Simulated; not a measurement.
# P2Te4, a composed functional: a self-consistent calculation at fixed positions

Program: an electronic-structure code (development build), plane waves with its own PAW datasets. The cell is a known structure type with other elements put in, then strained and with its atoms displaced. It was generated, and needn't be a real material.

## Input

Lengths are in Å, energies in eV and positions fractional. Keys for the starting density, mixing and convergence are left out.

```yaml
crystal:
  lattice:
    - [-0.003262, 4.320943, 4.52368]
    - [4.25707, 0.112519, 4.407899]
    - [4.163273, 4.111364, 0.206317]
  atoms:
    - { symbol: P, position: [0.009107, 0.995121, 0.993237] }
    - { symbol: P, position: [0.241269, 0.24004, 0.258396] }
    - { symbol: Te, position: [0.639815, 0.626746, 0.605528] }
    - { symbol: Te, position: [0.126977, 0.615995, 0.62402] }
    - { symbol: Te, position: [0.63148, 0.619051, 0.114583] }
    - { symbol: Te, position: [0.615328, 0.153465, 0.612147] }
kpoints:
  mp_grid: { grid: [4, 4, 4], shift: [0.0, 0.5, 0.5] }
magnetization:
  spin_polarized: false
scf:
  occupations: { method: fermi_dirac }
  lower_state_search: "off"
hamiltonian:
  pseudopotentials: { kind: paw }
  xc: { exchange: { b88: 0.15, rpbe: 0.85 }, correlation: lyp }
basis:
  ecutwfc: 420
```

## Result

- Free energy: -29457.8773 eV per cell, -4909.6462 eV per atom (its zero depends on the PAW datasets)
- Energy extrapolated to zero smearing: -29457.7822 eV per cell
- Valence electrons: 74
- k-points at the start of the run: 32
- Spin: not polarised

Electrons near each atom are the smooth valence density's integral over a sphere (radii in Å: P 1.39, Te 1.40). The spheres may overlap, only waves up to 11 Å⁻¹ are summed, and the values aren't ionic charges.

| Atom | Electrons |
|---|---|
| P 1 | 3.90 |
| P 2 | 3.90 |
| Te 3 | 14.05 |
| Te 4 | 14.05 |
| Te 5 | 14.15 |
| Te 6 | 14.11 |

Long-wave Fourier components of the smooth valence density, as its integral over the cell times exp(-iG·r), in electrons:

| h k l | d, Å | Re | Im |
|---|---|---|---|
| 1 0 0 | 5.023 | -13.9 | 14.9 |
| 1 1 1 | 5.013 | -14.3 | -15.1 |
| 0 1 0 | 4.845 | -16.7 | 12.4 |
| 0 0 1 | 4.702 | -15.7 | 13.1 |
| 1 1 0 | 4.352 | -0.37 | -0.48 |
| 0 1 1 | 4.210 | 1.99 | 0.18 |
| 1 0 1 | 4.150 | 1.78 | 0.08 |
| 2 1 1 | 3.124 | 3.66 | 0.94 |
| 1 2 1 | 3.061 | 3.64 | 4.24 |
| 1 0 -1 | 2.993 | 3.17 | -1.00 |
| 1 -1 0 | 2.992 | 3.62 | -3.23 |
| 1 1 2 | 2.920 | 3.34 | -1.42 |
| 0 1 -1 | 2.896 | 3.26 | 2.01 |
| 2 2 1 | 2.673 | 12.0 | -14.2 |

This state isn't known to be the ground state.
